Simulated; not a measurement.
# Cu2Al2O4, r2SCAN +U: a self-consistent calculation at fixed positions

Program: an electronic-structure code (development build), plane waves with its own PAW datasets. The cell matches entry 9008313 of the Crystallography Open Database, at 0.983 times its volume per atom.

## Input

Lengths are in Å, energies in eV and positions fractional. Keys for the starting density, mixing and convergence are left out.

```yaml
crystal:
  lattice:
    - [2.84141429, 0.0, 0.0]
    - [-1.42070715, 2.46073636, 0.0]
    - [0.0, 0.0, 11.22746382]
  atoms:
    - { symbol: Cu, position: [0.33333, 0.66667, 0.25] }
    - { symbol: Cu, position: [0.66666, 0.33333, 0.75] }
    - { symbol: Al, position: [0.0, 0.0, 0.0] }
    - { symbol: Al, position: [0.0, 0.0, 0.5] }
    - { symbol: O, position: [0.33333, 0.66667, 0.0859] }
    - { symbol: O, position: [0.66666, 0.33333, 0.5859] }
    - { symbol: O, position: [0.33333, 0.66667, 0.4141] }
    - { symbol: O, position: [0.66667, 0.33334, 0.9141] }
kpoints:
  mp_grid: { grid: [7, 7, 2], shift: [0.0, 0.0, 0.0] }
magnetization:
  spin_polarized: false
scf:
  occupations: { method: methfessel_paxton, width: 0.2302 }
hamiltonian:
  pseudopotentials: { kind: paw }
  xc: r2scan
  hubbard: { projectors: atomic, sites: [{ species: Cu, l: d, u_eff: 2.4 }] }
basis:
  ecutwfc: 500
```

## Result

- Free energy: -16625.0364 eV per cell, -2078.1295 eV per atom (its zero depends on the PAW datasets)
- Energy extrapolated to zero smearing: -16625.0364 eV per cell
- Valence electrons: 68
- k-points at the start of the run: 16
- Spin: not polarised

Electrons near each atom are the smooth valence density's integral over a sphere (radii in Å: Cu 1.40, Al 1.40, O 0.95). The spheres may overlap, only waves up to 11 Å⁻¹ are summed, and the values aren't ionic charges.

| Atom | Electrons |
|---|---|
| Cu 1 | 19.02 |
| Cu 2 | 19.02 |
| Al 3 | 3.98 |
| Al 4 | 3.98 |
| O 5 | 5.91 |
| O 6 | 5.91 |
| O 7 | 5.91 |
| O 8 | 5.91 |

Eigenvalues of the Hubbard occupation matrices (for one spin):

- Cu 1 3d: 0.91 1.00 1.00 1.00 1.00
- Cu 2 3d: 0.91 1.00 1.00 1.00 1.00

Long-wave Fourier components of the smooth valence density, as its integral over the cell times exp(-iG·r), in electrons:

| h k l | d, Å | Re | Im |
|---|---|---|---|
| 0 0 2 | 5.614 | -20.7 | 0.00 |
| 0 0 4 | 2.807 | 19.5 | 0.00 |
| 0 1 0 | 2.461 | -20.7 | 0.00 |
| 1 0 0 | 2.461 | -20.7 | 0.00 |
| 1 -1 0 | 2.461 | -20.7 | 0.00 |
| 0 1 1 | 2.404 | 29.2 | 0.00 |
| 0 1 -1 | 2.404 | -29.2 | 0.00 |
| 1 -1 1 | 2.404 | 29.2 | 0.00 |
| 1 -1 -1 | 2.404 | -29.2 | 0.00 |
| 1 0 1 | 2.404 | -29.2 | 0.00 |
| 1 0 -1 | 2.404 | 29.2 | 0.00 |
| 0 1 2 | 2.254 | 9.10 | 0.00 |
| 0 1 -2 | 2.254 | 9.10 | 0.00 |
| 1 0 2 | 2.254 | 9.10 | 0.00 |

This state isn't known to be the ground state.
